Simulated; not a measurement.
# F11ZnK2V2Cs4, RPBE: a self-consistent calculation at fixed positions

Program: an electronic-structure code (development build), plane waves with its own PAW datasets. The cell is a crystal's, with a point defect. It was generated, and needn't be a real material.

## Input

Lengths are in Å, energies in eV and positions fractional. Keys for the starting density, mixing and convergence are left out.

```yaml
crystal:
  lattice:
    - [-4.593466, -0.0332, 4.488832]
    - [4.548153, -0.012988, 4.443518]
    - [0.020212, 8.903771, -0.046189]
  atoms:
    - { symbol: F, position: [0.290624, 0.744489, 0.500912] }
    - { symbol: F, position: [0.763372, 0.188753, 0.002709] }
    - { symbol: F, position: [0.990953, 0.019766, 0.215725] }
    - { symbol: F, position: [0.50918, 0.54521, 0.73016] }
    - { symbol: F, position: [0.247175, 0.769069, 0.985793] }
    - { symbol: F, position: [0.692678, 0.297387, 0.50575] }
    - { symbol: F, position: [0.024777, 0.023584, 0.771836] }
    - { symbol: F, position: [0.487628, 0.460257, 0.254895] }
    - { symbol: F, position: [0.195862, 0.207724, 0.978782] }
    - { symbol: F, position: [0.738896, 0.692668, 0.473795] }
    - { symbol: Zn, position: [0.300186, 0.292896, 0.491482] }
    - { symbol: F, position: [0.756841, 0.795964, 0.000652] }
    - { symbol: K, position: [0.001582, 0.019631, 0.509568] }
    - { symbol: K, position: [0.460446, 0.498779, 0.014331] }
    - { symbol: V, position: [0.96663, 0.020747, 0.010699], spin: 2.0 }
    - { symbol: V, position: [0.551526, 0.501998, 0.495675], spin: 2.0 }
    - { symbol: Cs, position: [0.963903, 0.487031, 0.236993] }
    - { symbol: Cs, position: [0.491073, 0.008461, 0.738273] }
    - { symbol: Cs, position: [0.975097, 0.466454, 0.732522] }
    - { symbol: Cs, position: [0.496773, 0.989438, 0.232807] }
kpoints:
  mp_grid: { grid: [3, 3, 2], shift: [0.0, 0.0, 0.0] }
magnetization:
  spin_polarized: true
scf:
  occupations: { method: methfessel_paxton, width: 0.2923 }
hamiltonian:
  pseudopotentials: { kind: paw }
  xc: rpbe
basis:
  ecutwfc: 420
```

## Result

- Free energy: -43890.8497 eV per cell, -2194.5425 eV per atom (its zero depends on the PAW datasets)
- Energy extrapolated to zero smearing: -43890.8463 eV per cell
- Valence electrons: 169
- k-points at the start of the run: 10
- Spin: collinear
- Total spin moment of the cell: about 5.0 μB

Electrons near each atom are the smooth valence density's integral over a sphere (radii in Å: F 0.96, Zn 1.40, K 1.40, V 1.40, Cs 1.40). The spheres may overlap, only waves up to 11 Å⁻¹ are summed, and the values aren't ionic charges. The spin moments are the program's own, from other spheres that don't overlap.

| Atom | Electrons | Spin moment, μB |
|---|---|---|
| F 1 | 6.68 | 0.02 |
| F 2 | 6.83 | 0.03 |
| F 3 | 6.77 | 0.02 |
| F 4 | 6.70 | 0.02 |
| F 5 | 6.70 | 0.00 |
| F 6 | 6.93 | 0.06 |
| F 7 | 6.72 | 0.00 |
| F 8 | 6.73 | 0.02 |
| F 9 | 6.75 | 0.01 |
| F 10 | 6.84 | 0.04 |
| Zn 11 | 11.49 | 0.04 |
| F 12 | 6.74 | 0.01 |
| K 13 | 7.99 | 0.01 |
| K 14 | 8.08 | 0.00 |
| V 15 | 13.49 | 1.43 |
| V 16 | 14.37 | 1.42 |
| Cs 17 | 6.73 | 0.00 |
| Cs 18 | 6.74 | 0.01 |
| Cs 19 | 6.74 | 0.00 |
| Cs 20 | 6.74 | 0.01 |

Long-wave Fourier components of the smooth valence density, as its integral over the cell times exp(-iG·r), in electrons:

| h k l | d, Å | Re | Im |
|---|---|---|---|
| 0 0 1 | 8.903 | -3.05 | -1.29 |
| 1 0 0 | 6.421 | -4.66 | 1.44 |
| 0 1 0 | 6.357 | -0.20 | -9.12 |
| 1 0 -1 | 5.234 | 17.4 | 0.06 |
| 0 1 -1 | 5.184 | 26.0 | 1.45 |
| 1 0 1 | 5.182 | 23.6 | 2.50 |
| 0 1 1 | 5.163 | 23.9 | 4.84 |
| 1 -1 0 | 4.571 | 42.3 | 2.96 |
| 1 1 0 | 4.466 | 36.7 | -6.58 |
| 0 0 2 | 4.452 | 42.2 | -3.67 |
| 1 -1 -1 | 4.073 | -1.83 | 17.6 |
| 1 -1 1 | 4.059 | -4.69 | 13.0 |
| 1 1 -1 | 4.008 | -1.97 | 3.97 |
| 1 1 1 | 3.975 | 9.94 | 4.34 |

This state isn't known to be the ground state.
